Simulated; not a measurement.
# Pb6I6Br2V2AgTe3, r2SCAN: a self-consistent calculation at fixed positions

Program: an electronic-structure code (development build), plane waves with its own PAW datasets. The cell is a stack of two films. It was generated, and needn't be a real material.

## Input

Lengths are in Å, energies in eV and positions fractional. Keys for the starting density, mixing and convergence are left out.

```yaml
crystal:
  lattice:
    - [4.807153, -0.027623, -0.019802]
    - [0.048386, -8.429209, -0.035559]
    - [-0.066124, 0.06779, 16.002607]
  atoms:
    - { symbol: Pb, position: [0.535188, 0.583729, 0.583686] }
    - { symbol: Pb, position: [0.999463, 0.902999, 0.706088] }
    - { symbol: Pb, position: [0.487851, 0.00937, 0.471562] }
    - { symbol: Pb, position: [0.994011, 0.746282, 0.037712] }
    - { symbol: Pb, position: [0.028992, 0.615181, 0.282301] }
    - { symbol: Pb, position: [0.539526, 0.146983, 0.222472] }
    - { symbol: I, position: [0.072393, 0.237801, 0.551173] }
    - { symbol: I, position: [0.478491, 0.26162, 0.755786] }
    - { symbol: I, position: [0.047858, 0.40464, 0.153328] }
    - { symbol: I, position: [0.53174, 0.405348, 0.341477] }
    - { symbol: I, position: [0.020924, 0.732753, 0.469067] }
    - { symbol: I, position: [0.528586, 0.087557, 0.043234] }
    - { symbol: Br, position: [0.548969, 0.744926, 0.186802] }
    - { symbol: Br, position: [0.024888, 0.057332, 0.305077] }
    - { symbol: V, position: [0.584992, 0.869657, 0.616952] }
    - { symbol: V, position: [0.994818, 0.626989, 0.697313] }
    - { symbol: Ag, position: [0.595186, 0.888628, 0.935827] }
    - { symbol: Te, position: [0.552221, 0.367262, 0.950111] }
    - { symbol: Te, position: [0.284251, 0.619994, 0.866996] }
    - { symbol: Te, position: [0.228962, 0.12941, 0.855747] }
kpoints:
  mp_grid: { grid: [4, 2, 2], shift: [0.5, 0.0, 0.0] }
magnetization:
  spin_polarized: false
scf:
  occupations: { method: cold, width: 0.0106 }
  lower_state_search: "off"
hamiltonian:
  pseudopotentials: { kind: paw }
  xc: r2scan
basis:
  ecutwfc: 500
```

## Result

- Free energy: -156693.9982 eV per cell, -7834.6999 eV per atom (its zero depends on the PAW datasets)
- Energy extrapolated to zero smearing: -156693.9984 eV per cell
- Valence electrons: 293
- k-points at the start of the run: 8
- Spin: not polarised

Electrons near each atom are the smooth valence density's integral over a sphere (radii in Å: Pb 1.40, I 1.40, Br 1.40, V 1.40, Ag 1.40, Te 1.40). The spheres may overlap, only waves up to 11 Å⁻¹ are summed, and the values aren't ionic charges.

| Atom | Electrons |
|---|---|
| Pb 1 | 12.16 |
| Pb 2 | 12.37 |
| Pb 3 | 11.99 |
| Pb 4 | 11.85 |
| Pb 5 | 11.95 |
| Pb 6 | 11.95 |
| I 7 | 15.06 |
| I 8 | 15.34 |
| I 9 | 15.19 |
| I 10 | 15.16 |
| I 11 | 15.11 |
| I 12 | 15.29 |
| Br 13 | 6.10 |
| Br 14 | 6.12 |
| V 15 | 12.15 |
| V 16 | 11.94 |
| Ag 17 | 18.19 |
| Te 18 | 14.11 |
| Te 19 | 14.06 |
| Te 20 | 14.35 |

Long-wave Fourier components of the smooth valence density, as its integral over the cell times exp(-iG·r), in electrons:

| h k l | d, Å | Re | Im |
|---|---|---|---|
| 0 0 1 | 16.002 | 7.76 | 18.2 |
| 0 1 0 | 8.429 | 4.26 | 3.80 |
| 0 0 2 | 8.001 | 9.90 | 1.41 |
| 0 1 -1 | 7.483 | 19.7 | -28.6 |
| 0 1 1 | 7.432 | -6.10 | 3.33 |
| 0 1 -2 | 5.827 | 14.7 | 18.6 |
| 0 1 2 | 5.779 | 29.6 | 15.4 |
| 0 0 3 | 5.334 | 2.90 | 30.1 |
| 1 0 0 | 4.807 | -25.7 | -11.1 |
| 1 0 -1 | 4.614 | -37.8 | 8.21 |
| 1 0 1 | 4.593 | -11.7 | -10.6 |
| 0 1 -3 | 4.524 | 1.80 | 25.6 |
| 0 1 3 | 4.490 | -3.59 | 10.7 |
| 0 2 0 | 4.214 | -16.6 | -10.4 |

This state isn't known to be the ground state.
